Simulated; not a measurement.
# Nb2Se8Cu2Cs4, a composed functional +U: a self-consistent calculation at fixed positions

Program: an electronic-structure code (development build), plane waves with its own PAW datasets. The cell is strained, with displaced atoms. It was generated, and needn't be a real material.

## Input

Lengths are in Å, energies in eV and positions fractional. Keys for the starting density, mixing and convergence are left out.

```yaml
crystal:
  lattice:
    - [-5.854866, 0.003745, 0.015621]
    - [2.893229, -0.007907, 12.730262]
    - [2.922759, 7.315202, -0.01125]
  atoms:
    - { symbol: Nb, position: [0.613204, 0.245151, 0.252767], spin: 1.0 }
    - { symbol: Nb, position: [0.365138, 0.755363, 0.760349], spin: 1.0 }
    - { symbol: Se, position: [0.838064, 0.362764, 0.063868] }
    - { symbol: Se, position: [0.552434, 0.35794, 0.428311] }
    - { symbol: Se, position: [0.903555, 0.138093, 0.43413] }
    - { symbol: Se, position: [0.24491, 0.145227, 0.045648] }
    - { symbol: Se, position: [0.16092, 0.641461, 0.941677] }
    - { symbol: Se, position: [0.467015, 0.645855, 0.562765] }
    - { symbol: Se, position: [0.083317, 0.861094, 0.542485] }
    - { symbol: Se, position: [0.766761, 0.851001, 0.944198] }
    - { symbol: Cu, position: [0.125407, 0.253843, 0.237249], spin: 1.0 }
    - { symbol: Cu, position: [0.89, 0.756563, 0.743574], spin: 1.0 }
    - { symbol: Cs, position: [0.189939, 0.387487, 0.73762] }
    - { symbol: Cs, position: [0.547219, 0.097122, 0.754309] }
    - { symbol: Cs, position: [0.805689, 0.604207, 0.266966] }
    - { symbol: Cs, position: [0.442079, 0.897445, 0.251514] }
kpoints:
  mp_grid: { grid: [4, 2, 3], shift: [0.0, 0.0, 0.5] }
magnetization:
  spin_polarized: true
scf:
  occupations: { method: fermi_dirac, width: 0.0196 }
hamiltonian:
  pseudopotentials: { kind: paw }
  xc: { exchange: r2scan, correlation: pbe }
  hubbard:
    sites: [{ species: Cu, l: d, u_eff: 2.01 }]
    projectors: all-electron-ortho-atomic
basis:
  ecutwfc: 500
```

## Result

- Free energy: -88968.2215 eV per cell, -5560.5138 eV per atom (its zero depends on the PAW datasets)
- Energy extrapolated to zero smearing: -88968.2215 eV per cell
- Valence electrons: 228
- k-points at the start of the run: 14
- Spin: collinear, with every site's spin moment under 0.01 μB

Electrons near each atom are the smooth valence density's integral over a sphere (radii in Å: Nb 1.40, Se 1.40, Cu 1.40, Cs 1.40). The spheres may overlap, only waves up to 11 Å⁻¹ are summed, and the values aren't ionic charges.

| Atom | Electrons |
|---|---|
| Nb 1 | 11.53 |
| Nb 2 | 11.38 |
| Se 3 | 15.09 |
| Se 4 | 15.29 |
| Se 5 | 15.16 |
| Se 6 | 15.22 |
| Se 7 | 15.14 |
| Se 8 | 15.10 |
| Se 9 | 15.14 |
| Se 10 | 15.19 |
| Cu 11 | 18.54 |
| Cu 12 | 18.60 |
| Cs 13 | 6.71 |
| Cs 14 | 6.70 |
| Cs 15 | 6.71 |
| Cs 16 | 6.71 |

Long-wave Fourier components of the smooth valence density, as its integral over the cell times exp(-iG·r), in electrons:

| h k l | d, Å | Re | Im |
|---|---|---|---|
| 0 1 0 | 12.738 | 1.28 | 0.66 |
| 0 0 1 | 7.317 | 0.79 | -2.40 |
| 0 2 0 | 6.369 | -75.3 | 2.75 |
| 0 1 -1 | 6.347 | 72.4 | -3.89 |
| 0 1 1 | 6.342 | -74.2 | -0.62 |
| 1 0 0 | 5.324 | 17.4 | 0.11 |
| 1 0 -1 | 5.320 | 10.9 | -5.92 |
| 1 -1 0 | 5.314 | 11.3 | -3.58 |
| 1 -1 -1 | 5.308 | -13.3 | 0.59 |
| 0 2 -1 | 4.806 | -4.43 | -0.30 |
| 0 2 1 | 4.802 | -1.05 | -1.48 |
| 1 1 0 | 4.589 | 10.5 | 1.93 |
| 1 1 -1 | 4.588 | -18.3 | 0.19 |
| 1 -2 0 | 4.570 | 12.9 | -1.26 |

This state isn't known to be the ground state.
